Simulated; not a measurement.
# K2NiO2, PBE +U: a self-consistent calculation at fixed positions

Program: an electronic-structure code (development build), plane waves with its own PAW datasets. The cell is strained, with displaced atoms. It was generated, and needn't be a real material.

## Input

Lengths are in Å, energies in eV and positions fractional. Keys for the starting density, mixing and convergence are left out.

```yaml
crystal:
  lattice:
    - [-0.034211, 3.965382, -0.018969]
    - [4.00291, -0.034211, 0.014019]
    - [1.961583, 1.996389, -6.511594]
  atoms:
    - { symbol: K, position: [0.666528, 0.662423, 0.687166] }
    - { symbol: K, position: [0.347577, 0.344654, 0.318166] }
    - { symbol: Ni, position: [0.982842, 0.007248, 0.008113] }
    - { symbol: O, position: [0.861149, 0.862958, 0.260279] }
    - { symbol: O, position: [0.130148, 0.121451, 0.738571] }
kpoints:
  mp_grid: { grid: [5, 5, 3], shift: [0.0, 0.0, 0.0] }
magnetization:
  spin_polarized: true
scf:
  occupations: { method: fermi_dirac, width: 0.1013 }
hamiltonian:
  pseudopotentials: { kind: paw }
  xc: pbe
  hubbard:
    projectors: all-electron-ortho-atomic
    sites: [{ species: Ni, l: d, u_eff: 6.83 }]
basis:
  ecutwfc: 420
```

## Result

- Free energy: -10048.4750 eV per cell, -2009.6950 eV per atom (its zero depends on the PAW datasets)
- Energy extrapolated to zero smearing: -10048.4750 eV per cell
- Valence electrons: 48
- k-points at the start of the run: 38
- Spin: collinear
- Total spin moment of the cell: about 2.0 μB

Electrons near each atom are the smooth valence density's integral over a sphere (radii in Å: K 1.40, Ni 1.38, O 0.95). The spheres may overlap, only waves up to 11 Å⁻¹ are summed, and the values aren't ionic charges. The spin moments are the program's own, from other spheres that don't overlap.

| Atom | Electrons | Spin moment, μB |
|---|---|---|
| K 1 | 7.86 | 0.00 |
| K 2 | 7.86 | 0.00 |
| Ni 3 | 18.54 | 1.38 |
| O 4 | 5.70 | 0.20 |
| O 5 | 5.61 | 0.19 |

Eigenvalues of the Hubbard occupation matrices (spin up; spin down):

- Ni 3 3d: 0.90 1.00 1.00 1.00 1.00; 0.27 0.27 0.88 0.99 1.00

Long-wave Fourier components of the smooth valence density, as its integral over the cell times exp(-iG·r), in electrons:

| h k l | d, Å | Re | Im |
|---|---|---|---|
| 0 0 1 | 6.509 | 9.75 | -0.72 |
| 0 1 0 | 3.833 | 15.3 | -0.18 |
| 0 1 1 | 3.818 | 15.0 | -0.79 |
| 1 0 1 | 3.803 | 15.3 | 1.48 |
| 1 0 0 | 3.783 | 15.0 | 2.06 |
| 0 0 2 | 3.254 | -3.10 | -1.27 |
| 0 1 -1 | 2.952 | 16.3 | -0.29 |
| 1 0 2 | 2.941 | 16.3 | -0.92 |
| 0 1 2 | 2.932 | 15.9 | -2.89 |
| 1 0 -1 | 2.913 | 15.8 | 1.67 |
| 1 -1 0 | 2.841 | 31.2 | 1.59 |
| 1 1 1 | 2.793 | 30.9 | 0.06 |
| 1 -1 1 | 2.615 | 8.56 | 1.40 |
| 1 -1 -1 | 2.593 | 7.75 | 2.57 |

This state isn't known to be the ground state.
